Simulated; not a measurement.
# SO2, r2SCAN: a self-consistent calculation at fixed positions

Program: an electronic-structure code (development build), plane waves with its own PAW datasets. The cell is a known structure type with other elements put in, then strained and with its atoms displaced. It was generated, and needn't be a real material.

## Input

Lengths are in Å, energies in eV and positions fractional. Keys for the starting density, mixing and convergence are left out.

```yaml
crystal:
  lattice:
    - [0.020844, 2.624946, 2.595479]
    - [2.681734, 0.013727, 2.602596]
    - [2.704615, 2.654943, -0.009154]
  atoms:
    - { symbol: S, position: [0.008448, 0.006748, 0.99735] }
    - { symbol: O, position: [0.279423, 0.240831, 0.223194] }
    - { symbol: O, position: [0.728875, 0.755905, 0.736299] }
kpoints:
  mp_grid: { grid: [6, 6, 6], shift: [0.0, 0.5, 0.5] }
magnetization:
  spin_polarized: false
scf:
  occupations: { method: fermi_dirac }
  lower_state_search: "off"
hamiltonian:
  pseudopotentials: { kind: paw }
  xc: r2scan
basis:
  ecutwfc: 500
```

## Result

- Free energy: -2034.9198 eV per cell, -678.3066 eV per atom (its zero depends on the PAW datasets)
- Energy extrapolated to zero smearing: -2034.9135 eV per cell
- Valence electrons: 18
- k-points at the start of the run: 108
- Spin: not polarised

Electrons near each atom are the smooth valence density's integral over a sphere (radii in Å: S 1.32, O 0.95). The spheres may overlap, only waves up to 11 Å⁻¹ are summed, and the values aren't ionic charges.

| Atom | Electrons |
|---|---|
| S 1 | 4.64 |
| O 2 | 5.38 |
| O 3 | 5.38 |

Long-wave Fourier components of the smooth valence density, as its integral over the cell times exp(-iG·r), in electrons:

| h k l | d, Å | Re | Im |
|---|---|---|---|
| 0 0 1 | 3.071 | 2.73 | 0.12 |
| 1 1 1 | 3.057 | 2.95 | -0.07 |
| 0 1 0 | 3.037 | 2.74 | -0.08 |
| 1 0 0 | 3.025 | 0.95 | -0.08 |
| 0 1 1 | 2.683 | -6.13 | -1.15 |
| 1 0 1 | 2.633 | -6.09 | -0.86 |
| 1 1 0 | 2.604 | -6.10 | -0.04 |
| 1 1 2 | 1.895 | 5.82 | 1.24 |
| 1 0 -1 | 1.869 | 5.68 | -0.83 |
| 1 2 1 | 1.868 | 5.77 | 0.57 |
| 1 -1 0 | 1.864 | 5.71 | -0.19 |
| 0 1 -1 | 1.857 | 5.71 | -0.64 |
| 2 1 1 | 1.845 | 5.55 | 0.36 |
| 0 1 2 | 1.619 | -0.37 | -0.16 |

This state isn't known to be the ground state.
